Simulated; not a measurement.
# Bi2Cd2I2Se4, revPBE: a self-consistent calculation at fixed positions

Program: an electronic-structure code (development build), plane waves with its own PAW datasets. The cell is strained, with displaced atoms. It was generated, and needn't be a real material.

## Input

Lengths are in Å, energies in eV and positions fractional. Keys for the starting density, mixing and convergence are left out.

```yaml
crystal:
  lattice:
    - [-0.01657, 4.241657, 0.002023]
    - [7.070418, -2.147824, 0.00772]
    - [0.148853, -0.005537, -10.114035]
  atoms:
    - { symbol: Bi, position: [0.334018, 0.502329, 0.295024] }
    - { symbol: Bi, position: [0.678663, 0.450297, 0.67172] }
    - { symbol: Cd, position: [0.956744, 0.989746, 0.500284] }
    - { symbol: Cd, position: [0.026979, 0.033942, 0.011134] }
    - { symbol: I, position: [0.356968, 0.729781, 0.919548] }
    - { symbol: I, position: [0.625947, 0.297158, 0.06028] }
    - { symbol: Se, position: [0.986462, 0.852077, 0.308659] }
    - { symbol: Se, position: [0.019667, 0.156716, 0.758719] }
    - { symbol: Se, position: [0.36762, 0.754876, 0.541655] }
    - { symbol: Se, position: [0.702979, 0.269721, 0.44167] }
kpoints:
  mp_grid: { grid: [5, 3, 2], shift: [0.0, 0.0, 0.0] }
magnetization:
  spin_polarized: false
scf:
  occupations: { method: fermi_dirac }
  lower_state_search: "off"
hamiltonian:
  pseudopotentials: { kind: paw }
  xc: revpbe
basis:
  ecutwfc: 420
```

## Result

- Free energy: -78269.6099 eV per cell, -7826.9610 eV per atom (its zero depends on the PAW datasets)
- Energy extrapolated to zero smearing: -78269.5939 eV per cell
- Valence electrons: 168
- k-points at the start of the run: 16
- Spin: not polarised

Electrons near each atom are the smooth valence density's integral over a sphere (radii in Å: Bi 1.40, Cd 1.40, I 1.40, Se 1.40). The spheres may overlap, only waves up to 11 Å⁻¹ are summed, and the values aren't ionic charges.

| Atom | Electrons |
|---|---|
| Bi 1 | 12.53 |
| Bi 2 | 12.59 |
| Cd 3 | 18.97 |
| Cd 4 | 18.59 |
| I 5 | 15.07 |
| I 6 | 15.12 |
| Se 7 | 15.12 |
| Se 8 | 14.89 |
| Se 9 | 14.93 |
| Se 10 | 15.00 |

Long-wave Fourier components of the smooth valence density, as its integral over the cell times exp(-iG·r), in electrons:

| h k l | d, Å | Re | Im |
|---|---|---|---|
| 0 0 1 | 10.114 | -15.4 | -1.02 |
| 0 1 0 | 7.061 | 20.2 | -6.12 |
| 0 1 1 | 5.827 | 6.41 | -7.18 |
| 0 1 -1 | 5.754 | -3.44 | -10.3 |
| 0 0 2 | 5.057 | 33.5 | 9.52 |
| 0 1 2 | 4.138 | 15.0 | 8.19 |
| 0 1 -2 | 4.085 | 40.5 | -4.31 |
| 1 -1 0 | 4.071 | 18.2 | 3.97 |
| 1 0 0 | 4.054 | 17.6 | 3.30 |
| 1 -1 -1 | 3.783 | 16.3 | 2.54 |
| 1 -1 1 | 3.770 | -10.8 | -6.20 |
| 1 0 1 | 3.767 | -2.05 | -12.1 |
| 1 0 -1 | 3.759 | -4.25 | -10.8 |
| 0 2 0 | 3.531 | -7.76 | 8.49 |

This state isn't known to be the ground state.
